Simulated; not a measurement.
# Cl8Be4, PBE: a self-consistent calculation at fixed positions

Program: an electronic-structure code (development build), plane waves with its own PAW datasets. The cell is strained, with displaced atoms. It was generated, and needn't be a real material.

## Input

Lengths are in Å, energies in eV and positions fractional. Keys for the starting density, mixing and convergence are left out.

```yaml
crystal:
  lattice:
    - [-2.706272, -4.808483, 7.540735]
    - [5.21157, 0.102607, -0.003564]
    - [2.699222, 5.031368, 2.650596]
  atoms:
    - { symbol: Cl, position: [0.439954, 0.086997, 0.638193] }
    - { symbol: Cl, position: [0.934773, 0.111556, 0.15232] }
    - { symbol: Cl, position: [0.047878, 0.878774, 0.831454] }
    - { symbol: Cl, position: [0.572152, 0.918583, 0.325556] }
    - { symbol: Cl, position: [0.323266, 0.337624, 0.090728] }
    - { symbol: Cl, position: [0.810551, 0.373885, 0.570935] }
    - { symbol: Cl, position: [0.193536, 0.678875, 0.422751] }
    - { symbol: Cl, position: [0.690058, 0.677489, 0.878558] }
    - { symbol: Be, position: [0.131564, 0.020136, 0.128746] }
    - { symbol: Be, position: [0.634429, 0.005876, 0.615418] }
    - { symbol: Be, position: [0.366262, 0.018551, 0.367043] }
    - { symbol: Be, position: [0.872881, 0.993223, 0.875244] }
kpoints:
  mp_grid: { grid: [2, 4, 3], shift: [0.5, 0.5, 0.5] }
magnetization:
  spin_polarized: false
scf:
  occupations: { method: fermi_dirac }
  lower_state_search: "off"
hamiltonian:
  pseudopotentials: { kind: paw }
  xc: pbe
basis:
  ecutwfc: 420
```

## Result

- Free energy: -9023.2013 eV per cell, -751.9334 eV per atom (its zero depends on the PAW datasets)
- Energy extrapolated to zero smearing: -9023.2013 eV per cell
- Valence electrons: 64
- k-points at the start of the run: 12
- Spin: not polarised

Electrons near each atom are the smooth valence density's integral over a sphere (radii in Å: Cl 1.28, Be 1.31). The spheres may overlap, only waves up to 11 Å⁻¹ are summed, and the values aren't ionic charges.

| Atom | Electrons |
|---|---|
| Cl 1 | 6.39 |
| Cl 2 | 6.29 |
| Cl 3 | 6.27 |
| Cl 4 | 6.29 |
| Cl 5 | 6.36 |
| Cl 6 | 6.26 |
| Cl 7 | 6.32 |
| Cl 8 | 6.37 |
| Be 9 | 2.33 |
| Be 10 | 2.82 |
| Be 11 | 3.15 |
| Be 12 | 2.55 |

Long-wave Fourier components of the smooth valence density, as its integral over the cell times exp(-iG·r), in electrons:

| h k l | d, Å | Re | Im |
|---|---|---|---|
| 1 0 0 | 8.889 | -0.27 | 1.31 |
| 0 0 1 | 5.625 | -1.65 | 0.11 |
| 1 0 -1 | 4.918 | 12.4 | -0.91 |
| 1 -1 -1 | 4.679 | 11.0 | 1.08 |
| 1 0 1 | 4.604 | -0.04 | 1.03 |
| 0 1 1 | 4.565 | -3.06 | -2.02 |
| 0 1 0 | 4.530 | 9.99 | 1.07 |
| 1 -1 0 | 4.503 | -0.73 | -1.30 |
| 2 0 0 | 4.444 | -0.12 | 1.11 |
| 2 -1 -1 | 3.816 | -0.63 | -1.99 |
| 1 1 0 | 3.690 | -1.24 | 0.75 |
| 2 -1 0 | 3.646 | -1.20 | -0.08 |
| 1 1 1 | 3.636 | 4.46 | 0.73 |
| 2 0 -1 | 3.618 | 0.82 | 0.72 |

This state isn't known to be the ground state.
